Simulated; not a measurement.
# Eu6P8, PBE: a self-consistent calculation at fixed positions

Program: an electronic-structure code (development build), plane waves with its own PAW datasets. The cell is strained, with displaced atoms. It was generated, and needn't be a real material.

## Input

Lengths are in Å, energies in eV and positions fractional. Keys for the starting density, mixing and convergence are left out.

```yaml
crystal:
  lattice:
    - [-6.994582, 0.048146, 2.876404]
    - [-0.013827, 0.046866, 5.718953]
    - [-0.036965, 9.091751, 2.929249]
  atoms:
    - { symbol: Eu, position: [0.524942, 0.152711, 0.146832] }
    - { symbol: Eu, position: [0.479995, 0.808676, 0.838711] }
    - { symbol: Eu, position: [0.967484, 0.951361, 0.6645] }
    - { symbol: Eu, position: [0.012945, 0.620135, 0.32194] }
    - { symbol: P, position: [0.836091, 0.85083, 0.993345] }
    - { symbol: P, position: [0.192648, 0.617697, 0.022713] }
    - { symbol: P, position: [0.693972, 0.927692, 0.468834] }
    - { symbol: P, position: [0.346658, 0.148893, 0.494371] }
    - { symbol: P, position: [0.361523, 0.378951, 0.84332] }
    - { symbol: P, position: [0.683374, 0.589867, 0.155756] }
    - { symbol: P, position: [0.16298, 0.96765, 0.317512] }
    - { symbol: P, position: [0.812649, 0.549717, 0.651283] }
    - { symbol: Eu, position: [0.990596, 0.233378, 0.996017] }
    - { symbol: Eu, position: [0.482826, 0.574912, 0.488883] }
kpoints:
  mp_grid: { grid: [3, 4, 2], shift: [0.5, 0.0, 0.5] }
magnetization:
  spin_polarized: false
scf:
  occupations: { method: fermi_dirac }
  lower_state_search: "off"
hamiltonian:
  pseudopotentials: { kind: paw }
  xc: pbe
basis:
  ecutwfc: 420
```

## Result

- Free energy: -58617.6620 eV per cell, -4186.9759 eV per atom (its zero depends on the PAW datasets)
- Energy extrapolated to zero smearing: -58615.1205 eV per cell
- Valence electrons: 142
- k-points at the start of the run: 12
- Spin: not polarised

Electrons near each atom are the smooth valence density's integral over a sphere (radii in Å: Eu 1.40, P 1.39). The spheres may overlap, only waves up to 11 Å⁻¹ are summed, and the values aren't ionic charges.

| Atom | Electrons |
|---|---|
| Eu 1 | 14.74 |
| Eu 2 | 14.71 |
| Eu 3 | 14.67 |
| Eu 4 | 14.77 |
| P 5 | 4.54 |
| P 6 | 4.45 |
| P 7 | 4.56 |
| P 8 | 4.33 |
| P 9 | 4.37 |
| P 10 | 4.44 |
| P 11 | 4.38 |
| P 12 | 4.52 |
| Eu 13 | 14.70 |
| Eu 14 | 14.72 |

Long-wave Fourier components of the smooth valence density, as its integral over the cell times exp(-iG·r), in electrons:

| h k l | d, Å | Re | Im |
|---|---|---|---|
| 0 0 1 | 9.067 | 3.49 | -2.53 |
| 1 0 0 | 6.987 | -0.84 | 2.52 |
| 1 0 1 | 5.553 | 0.79 | -0.69 |
| 1 0 -1 | 5.517 | 2.75 | 2.26 |
| 1 1 1 | 5.112 | 6.97 | 6.82 |
| 0 1 1 | 5.089 | 0.07 | -7.61 |
| 1 1 0 | 5.065 | 1.66 | 1.12 |
| 0 1 0 | 5.056 | 4.26 | 12.7 |
| 0 0 2 | 4.534 | 9.09 | 0.59 |
| 1 1 2 | 4.020 | 24.3 | -22.0 |
| 0 1 2 | 4.002 | -27.7 | -27.0 |
| 0 1 -1 | 3.955 | 18.6 | -29.8 |
| 1 1 -1 | 3.952 | -27.6 | -22.5 |
| 1 0 2 | 3.815 | 8.00 | -2.68 |

This state isn't known to be the ground state.
